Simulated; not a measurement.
# COH2, r2SCAN: a self-consistent calculation at fixed positions

Program: an electronic-structure code (development build), plane waves with its own PAW datasets. The system is an isolated atom, molecule or cluster in a periodic box.

## Input

Lengths are in Å, energies in eV and positions fractional. Keys for the starting density, mixing and convergence are left out.

```yaml
crystal:
  lattice:
    - [13.304661, 0.0, 0.0]
    - [0.0, 12.72483, 0.0]
    - [0.0, 0.0, 12.482312]
  atoms:
    - { symbol: C, position: [0.50247455, 0.483615102, 0.499196616] }
    - { symbol: O, position: [0.570175001, 0.449410797, 0.458142377] }
    - { symbol: H, position: [0.502647544, 0.550589203, 0.541857623] }
    - { symbol: H, position: [0.429824999, 0.450818793, 0.494935482] }
kpoints:
  mp_grid: { grid: [1, 1, 1], shift: [0.0, 0.0, 0.0] }
magnetization:
  spin_polarized: false
scf:
  occupations: { method: fermi_dirac, width: 0.021 }
  lower_state_search: "off"
hamiltonian:
  pseudopotentials: { kind: paw }
  xc: r2scan
basis:
  ecutwfc: 500
```

## Result

- Free energy: -850.0771 eV per cell, -212.5193 eV per atom (its zero depends on the PAW datasets)
- Energy extrapolated to zero smearing: -850.0771 eV per cell
- Valence electrons: 12
- k-points at the start of the run: 1
- Spin: not polarised

Electrons near each atom are the smooth valence density's integral over a sphere (radii in Å: C 1.06, O 0.95, H 0.66). The spheres may overlap, only waves up to 11 Å⁻¹ are summed, and the values aren't ionic charges.

| Atom | Electrons |
|---|---|
| C 1 | 5.65 |
| O 2 | 6.12 |
| H 3 | 1.01 |
| H 4 | 0.95 |

Long-wave Fourier components of the smooth valence density, as its integral over the cell times exp(-iG·r), in electrons:

| h k l | d, Å | Re | Im |
|---|---|---|---|
| 1 0 0 | 13.305 | -11.0 | 2.32 |
| 0 1 0 | 12.725 | -11.3 | -2.31 |
| 0 0 1 | 12.482 | -11.5 | -1.42 |
| 1 1 0 | 9.196 | 11.1 | -0.11 |
| 1 -1 0 | 9.196 | 9.70 | -4.21 |
| 1 0 1 | 9.103 | 11.2 | -0.94 |
| 1 0 -1 | 9.103 | 9.88 | -3.42 |
| 0 1 1 | 8.911 | 10.2 | 3.52 |
| 0 1 -1 | 8.911 | 11.4 | 0.88 |
| 1 1 1 | 7.404 | -10.7 | -1.28 |
| 1 1 -1 | 7.404 | -10.5 | 1.43 |
| 1 -1 1 | 7.404 | -10.4 | 3.05 |
| 1 -1 -1 | 7.404 | -8.13 | 4.92 |
| 2 0 0 | 6.652 | 8.50 | -3.96 |

This state isn't known to be the ground state.
